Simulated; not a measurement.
# Ca2RuO4, LDA with spin-orbit coupling: a self-consistent calculation at fixed positions

Program: an electronic-structure code (development build), plane waves with its own PAW datasets. The cell is a known structure type with other elements put in, at an estimated volume. It was generated, and needn't be a real material.

## Input

Lengths are in Å, energies in eV and positions fractional. Keys for the starting density, mixing and convergence are left out.

```yaml
crystal:
  lattice:
    - [0.0, 3.745839, 0.0]
    - [3.745839, 0.0, 0.0]
    - [1.87292, 1.87292, -6.169492]
  atoms:
    - { symbol: Ca, position: [0.1468, 0.1468, 0.7064] }
    - { symbol: Ca, position: [0.8532, 0.8532, 0.2936] }
    - { symbol: Ru, position: [0.5, 0.5, 0.0], spin: 2, spin_axis: [0.27896, 0.27896, -0.91889] }
    - { symbol: O, position: [0.5, 0.0, 0.0] }
    - { symbol: O, position: [0.0, 0.5, 0.0] }
    - { symbol: O, position: [0.3389, 0.3389, 0.3222] }
    - { symbol: O, position: [0.6611, 0.6611, 0.6778] }
kpoints:
  mp_grid: { grid: [5, 5, 3], shift: [0.5, 0.5, 0.0] }
magnetization:
  noncollinear: true
  spin_orbit: true
scf:
  occupations: { method: fermi_dirac }
hamiltonian:
  pseudopotentials: { kind: paw_fr }
  xc: lda
basis:
  ecutwfc: 420
```

## Result

- Free energy: -11531.4826 eV per cell, -1647.3547 eV per atom (its zero depends on the PAW datasets)
- Energy extrapolated to zero smearing: -11531.4291 eV per cell
- Valence electrons: 60
- k-points at the start of the run: 24
- Spin: spinor wavefunctions, with every site's spin moment under 0.01 μB

Electrons near each atom are the smooth valence density's integral over a sphere (radii in Å: Ca 1.40, Ru 1.40, O 0.95). The spheres may overlap, only waves up to 11 Å⁻¹ are summed, and the values aren't ionic charges.

| Atom | Electrons |
|---|---|
| Ca 1 | 8.48 |
| Ca 2 | 8.48 |
| Ru 3 | 16.53 |
| O 4 | 5.82 |
| O 5 | 5.82 |
| O 6 | 5.63 |
| O 7 | 5.63 |

Long-wave Fourier components of the smooth valence density, as its integral over the cell times exp(-iG·r), in electrons:

| h k l | d, Å | Re | Im |
|---|---|---|---|
| 0 0 1 | 6.170 | 15.6 | 0.00 |
| 0 1 1 | 3.584 | -8.39 | 0.00 |
| 1 0 1 | 3.584 | -8.39 | 0.00 |
| 0 1 0 | 3.584 | -8.39 | 0.00 |
| 1 0 0 | 3.584 | -8.39 | 0.00 |
| 0 0 2 | 3.085 | 3.27 | 0.00 |
| 0 1 2 | 2.769 | -10.0 | 0.00 |
| 1 0 2 | 2.769 | -10.0 | 0.00 |
| 0 1 -1 | 2.769 | -10.0 | 0.00 |
| 1 0 -1 | 2.769 | -10.0 | 0.00 |
| 1 -1 0 | 2.649 | 18.5 | 0.00 |
| 1 1 1 | 2.649 | 18.5 | 0.00 |
| 1 1 2 | 2.434 | -5.79 | 0.00 |
| 1 -1 1 | 2.434 | -5.79 | 0.00 |

This state isn't known to be the ground state.
